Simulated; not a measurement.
# Ru2Sn8Mg2, PBE: a self-consistent calculation at fixed positions

Program: an electronic-structure code (development build), plane waves with its own PAW datasets. The cell is strained, with displaced atoms. It was generated, and needn't be a real material.

## Input

Lengths are in Å, energies in eV and positions fractional. Keys for the starting density, mixing and convergence are left out.

```yaml
crystal:
  lattice:
    - [0.015194, 6.683292, -0.084842]
    - [6.816125, 0.015194, 0.024772]
    - [3.395134, 3.419542, -5.758303]
  atoms:
    - { symbol: Ru, position: [0.250151, 0.254952, 0.499275] }
    - { symbol: Ru, position: [0.750423, 0.752656, 0.502924] }
    - { symbol: Sn, position: [0.694367, 0.515839, 0.278677] }
    - { symbol: Sn, position: [0.508222, 0.014692, 0.282698] }
    - { symbol: Sn, position: [0.012062, 0.208263, 0.277035] }
    - { symbol: Sn, position: [0.206591, 0.708867, 0.26906] }
    - { symbol: Sn, position: [0.795627, 0.287867, 0.726821] }
    - { symbol: Sn, position: [0.983169, 0.797606, 0.716299] }
    - { symbol: Sn, position: [0.479024, 0.97768, 0.723235] }
    - { symbol: Sn, position: [0.301622, 0.483461, 0.717075] }
    - { symbol: Mg, position: [0.007183, 0.994908, 0.002087] }
    - { symbol: Mg, position: [0.507929, 0.50051, 0.994245] }
kpoints:
  mp_grid: { grid: [3, 3, 3], shift: [0.0, 0.5, 0.5] }
magnetization:
  spin_polarized: false
scf:
  occupations: { method: fermi_dirac, width: 0.0461 }
hamiltonian:
  pseudopotentials: { kind: paw }
  xc: pbe
basis:
  ecutwfc: 420
```

## Result

- Free energy: -63800.7641 eV per cell, -5316.7303 eV per atom (its zero depends on the PAW datasets)
- Energy extrapolated to zero smearing: -63800.7530 eV per cell
- Valence electrons: 164
- k-points at the start of the run: 14
- Spin: not polarised

Electrons near each atom are the smooth valence density's integral over a sphere (radii in Å: Ru 1.40, Sn 1.40, Mg 1.40). The spheres may overlap, only waves up to 11 Å⁻¹ are summed, and the values aren't ionic charges.

| Atom | Electrons |
|---|---|
| Ru 1 | 15.14 |
| Ru 2 | 15.13 |
| Sn 3 | 12.29 |
| Sn 4 | 12.28 |
| Sn 5 | 12.27 |
| Sn 6 | 12.29 |
| Sn 7 | 12.27 |
| Sn 8 | 12.28 |
| Sn 9 | 12.30 |
| Sn 10 | 12.28 |
| Mg 11 | 9.03 |
| Mg 12 | 9.05 |

Long-wave Fourier components of the smooth valence density, as its integral over the cell times exp(-iG·r), in electrons:

| h k l | d, Å | Re | Im |
|---|---|---|---|
| 0 1 0 | 5.876 | 0.49 | 0.65 |
| 0 1 1 | 5.839 | -0.36 | 0.43 |
| 1 0 1 | 5.835 | -0.43 | -0.03 |
| 0 0 1 | 5.727 | -26.5 | 0.29 |
| 1 0 0 | 5.710 | -1.23 | -0.68 |
| 1 1 1 | 4.782 | 15.9 | -1.70 |
| 1 -1 0 | 4.760 | 16.2 | -0.09 |
| 1 -1 1 | 3.703 | -4.83 | -0.71 |
| 1 1 2 | 3.694 | -3.38 | 0.91 |
| 1 1 0 | 3.648 | -1.47 | -0.99 |
| 1 -1 -1 | 3.620 | -3.57 | -2.02 |
| 0 2 1 | 3.408 | 9.35 | -1.03 |
| 1 0 2 | 3.351 | -0.57 | -1.61 |
| 0 1 -1 | 3.341 | 0.09 | -0.02 |

This state isn't known to be the ground state.
